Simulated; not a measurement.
# Ag5Ba2LaS6, r2SCAN: a self-consistent calculation at fixed positions

Program: an electronic-structure code (development build), plane waves with its own PAW datasets. The cell is a known structure type with other elements put in, at an estimated volume, with no exact symmetry. It was generated, and needn't be a real material.

## Input

Lengths are in Å, energies in eV and positions fractional. Keys for the starting density, mixing and convergence are left out.

```yaml
crystal:
  lattice:
    - [0.03560774, 4.17974386, -0.01082651]
    - [7.08750869, -2.0313156, -0.06421658]
    - [1.07248971, 0.03652056, -11.30799048]
  atoms:
    - { symbol: Ag, position: [0.014337, 0.058103, 0.753957] }
    - { symbol: Ag, position: [0.970285, 0.952714, 0.247084] }
    - { symbol: Ag, position: [0.983417, 0.012742, 0.994838] }
    - { symbol: Ba, position: [0.241238, 0.520863, 0.303417] }
    - { symbol: Ba, position: [0.787832, 0.459473, 0.705047] }
    - { symbol: La, position: [0.500385, 0.004911, 0.488376] }
    - { symbol: S, position: [0.170908, 0.346944, 0.897946] }
    - { symbol: S, position: [0.839664, 0.674879, 0.093601] }
    - { symbol: S, position: [0.114898, 0.272689, 0.544617] }
    - { symbol: S, position: [0.870997, 0.732621, 0.44019] }
    - { symbol: Ag, position: [0.364402, 0.686018, 0.980064] }
    - { symbol: Ag, position: [0.700375, 0.288967, 0.052939] }
    - { symbol: S, position: [0.41834, 0.815496, 0.743436] }
    - { symbol: S, position: [0.597484, 0.168345, 0.262864] }
kpoints:
  mp_grid: { grid: [5, 3, 2], shift: [0.0, 0.0, 0.0] }
magnetization:
  spin_polarized: false
scf:
  occupations: { method: fermi_dirac, width: 0.0509 }
  lower_state_search: "off"
hamiltonian:
  pseudopotentials: { kind: paw }
  xc: r2scan
basis:
  ecutwfc: 500
```

## Result

- Free energy: -61664.7611 eV per cell, -4404.6258 eV per atom (its zero depends on the PAW datasets)
- Energy extrapolated to zero smearing: -61664.7611 eV per cell
- Valence electrons: 162
- k-points at the start of the run: 16
- Spin: not polarised

Electrons near each atom are the smooth valence density's integral over a sphere (radii in Å: Ag 1.40, Ba 1.40, La 1.40, S 1.32). The spheres may overlap, only waves up to 11 Å⁻¹ are summed, and the values aren't ionic charges.

| Atom | Electrons |
|---|---|
| Ag 1 | 18.00 |
| Ag 2 | 18.07 |
| Ag 3 | 18.07 |
| Ba 4 | 7.36 |
| Ba 5 | 7.38 |
| La 6 | 8.16 |
| S 7 | 5.38 |
| S 8 | 5.42 |
| S 9 | 5.41 |
| S 10 | 5.41 |
| Ag 11 | 18.10 |
| Ag 12 | 18.03 |
| S 13 | 5.27 |
| S 14 | 5.44 |

Long-wave Fourier components of the smooth valence density, as the integral over the cell of the density times exp(-iG·r), in electrons:

| h k l | d, Å | Re | Im |
|---|---|---|---|
| 0 0 1 | 11.297 | 37.1 | -3.90 |
| 0 1 0 | 7.066 | 30.7 | -3.92 |
| 0 1 1 | 6.293 | 5.67 | -1.06 |
| 0 1 -1 | 5.729 | -5.23 | 0.39 |
| 0 0 2 | 5.648 | 10.3 | -1.82 |
| 0 1 2 | 4.655 | -24.2 | 4.03 |
| 0 1 -2 | 4.204 | -2.55 | -0.17 |
| 1 0 0 | 4.026 | 28.6 | 6.30 |
| 1 -1 0 | 3.990 | 17.1 | 12.2 |
| 1 0 1 | 3.834 | 14.8 | 5.56 |
| 1 -1 -1 | 3.792 | 13.0 | 5.66 |
| 0 0 3 | 3.766 | 31.5 | -8.15 |
| 1 0 -1 | 3.751 | -5.23 | 2.00 |
| 1 -1 1 | 3.733 | -8.17 | 10.2 |

This state isn't known to be the ground state.
